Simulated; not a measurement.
# In2ZnTe4, r2SCAN: a self-consistent calculation at fixed positions

Program: an electronic-structure code (development build), plane waves with its own PAW datasets. The cell is a slab in vacuum. It was generated, and needn't be a real material.

## Input

Lengths are in Å, energies in eV and positions fractional. Keys for the starting density, mixing and convergence are left out.

```yaml
crystal:
  lattice:
    - [6.097184, 0.0, 0.0]
    - [3.064792, 6.811783, 0.0]
    - [0.0, 0.0, 21.80642927]
  atoms:
    - { symbol: In, position: [0.392202, 0.225903, 0.51708441] }
    - { symbol: In, position: [0.088821, 0.818916, 0.57846725] }
    - { symbol: Zn, position: [0.980537, 0.039756, 0.3897933] }
    - { symbol: Te, position: [0.279177, 0.928229, 0.48593963] }
    - { symbol: Te, position: [0.989073, 0.524876, 0.55018763] }
    - { symbol: Te, position: [0.686475, 0.126829, 0.6102067] }
    - { symbol: Te, position: [0.595108, 0.307236, 0.4163171] }
kpoints:
  mp_grid: { grid: [3, 3, 1], shift: [0.0, 0.5, 0.0] }
magnetization:
  spin_polarized: false
scf:
  occupations: { method: cold, width: 0.0153 }
  lower_state_search: "off"
hamiltonian:
  pseudopotentials: { kind: paw }
  xc: r2scan
efield:
  axis: 3
  dipole_correction: true
basis:
  ecutwfc: 500
```

## Result

- Free energy: -42527.7342 eV per cell, -6075.3906 eV per atom (its zero depends on the PAW datasets)
- Energy extrapolated to zero smearing: -42527.7342 eV per cell
- Valence electrons: 102
- k-points at the start of the run: 5
- Spin: not polarised

Electrons near each atom are the smooth valence density's integral over a sphere (radii in Å: In 1.40, Zn 1.40, Te 1.40). The spheres may overlap, only waves up to 11 Å⁻¹ are summed, and the values aren't ionic charges.

| Atom | Electrons |
|---|---|
| In 1 | 11.63 |
| In 2 | 11.54 |
| Zn 3 | 11.01 |
| Te 4 | 14.24 |
| Te 5 | 14.17 |
| Te 6 | 14.19 |
| Te 7 | 14.16 |

Long-wave Fourier components of the smooth valence density, as its integral over the cell times exp(-iG·r), in electrons:

| h k l | d, Å | Re | Im |
|---|---|---|---|
| 0 0 1 | 21.806 | -89.8 | 5.55 |
| 0 0 2 | 10.903 | 58.7 | -9.57 |
| 0 0 3 | 7.269 | -22.0 | 11.5 |
| 0 1 0 | 6.812 | 20.6 | -18.9 |
| 0 1 1 | 6.502 | -22.1 | 14.4 |
| 0 1 -1 | 6.502 | -10.9 | 16.1 |
| 0 1 2 | 5.777 | 16.8 | -3.64 |
| 0 1 -2 | 5.777 | -3.49 | -8.46 |
| 1 1 0 | 5.570 | 17.7 | 20.2 |
| 1 0 0 | 5.560 | 5.59 | -3.08 |
| 0 0 4 | 5.452 | -6.81 | -11.7 |
| 1 1 1 | 5.397 | -22.0 | -25.5 |
| 1 1 -1 | 5.397 | -2.39 | -5.76 |
| 1 0 1 | 5.388 | -5.68 | 9.98 |

This state isn't known to be the ground state.
